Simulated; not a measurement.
# CdNiO3, r2SCAN50: a self-consistent calculation at fixed positions

Program: an electronic-structure code (development build), plane waves with its own PAW datasets. The cell is a known structure type with other elements put in, at an estimated volume. It was generated, and needn't be a real material.

## Input

Lengths are in Å, energies in eV and positions fractional. Keys for the starting density, mixing and convergence are left out.

```yaml
crystal:
  lattice:
    - [3.660675, 0.0, 0.0]
    - [0.0, 3.660675, 0.0]
    - [0.0, 0.0, 3.660675]
  atoms:
    - { symbol: Cd, position: [0.0, 0.0, 0.0] }
    - { symbol: Ni, position: [0.5, 0.5, 0.5], spin: 2.0 }
    - { symbol: O, position: [0.0, 0.0, 0.5] }
    - { symbol: O, position: [0.5, 0.0, 0.0] }
    - { symbol: O, position: [0.0, 0.5, 0.0] }
kpoints:
  mp_grid: { grid: [5, 5, 5], shift: [0, 0, 0] }
magnetization:
  spin_polarized: true
scf:
  occupations: { method: fermi_dirac }
hamiltonian:
  pseudopotentials: { kind: paw }
  xc: r2scan50
basis:
  ecutwfc: 500
```

## Result

- Free energy: -15799.3358 eV per cell, -3159.8672 eV per atom (its zero depends on the PAW datasets)
- Energy extrapolated to zero smearing: -15799.3357 eV per cell
- Valence electrons: 56
- k-points at the start of the run: 10
- Spin: collinear
- Total spin moment of the cell: about 2.0 μB

Electrons near each atom are the smooth valence density's integral over a sphere (radii in Å: Cd 1.40, Ni 1.38, O 0.95). The spheres may overlap, only waves up to 11 Å⁻¹ are summed, and the values aren't ionic charges. The spin moments are the program's own, from other spheres that don't overlap.

| Atom | Electrons | Spin moment, μB |
|---|---|---|
| Cd 1 | 21.29 | -0.01 |
| Ni 2 | 16.41 | 1.93 |
| O 3 | 5.92 | 0.02 |
| O 4 | 5.92 | 0.02 |
| O 5 | 5.91 | 0.01 |

Long-wave Fourier components of the smooth valence density, as its integral over the cell times exp(-iG·r), in electrons:

| h k l | d, Å | Re | Im |
|---|---|---|---|
| 0 0 1 | 3.661 | 5.56 | 0.00 |
| 0 1 0 | 3.661 | 5.56 | 0.00 |
| 1 0 0 | 3.661 | 5.56 | 0.00 |
| 0 1 1 | 2.588 | 20.2 | 0.00 |
| 0 1 -1 | 2.588 | 20.2 | 0.00 |
| 1 0 1 | 2.588 | 20.2 | 0.00 |
| 1 0 -1 | 2.588 | 20.2 | 0.00 |
| 1 1 0 | 2.588 | 20.2 | 0.00 |
| 1 -1 0 | 2.588 | 20.2 | 0.00 |
| 1 1 1 | 2.114 | -11.0 | 0.00 |
| 1 1 -1 | 2.114 | -10.9 | 0.00 |
| 1 -1 1 | 2.114 | -10.9 | 0.00 |
| 1 -1 -1 | 2.114 | -10.9 | 0.00 |
| 0 0 2 | 1.830 | 26.1 | 0.00 |

This state isn't known to be the ground state.
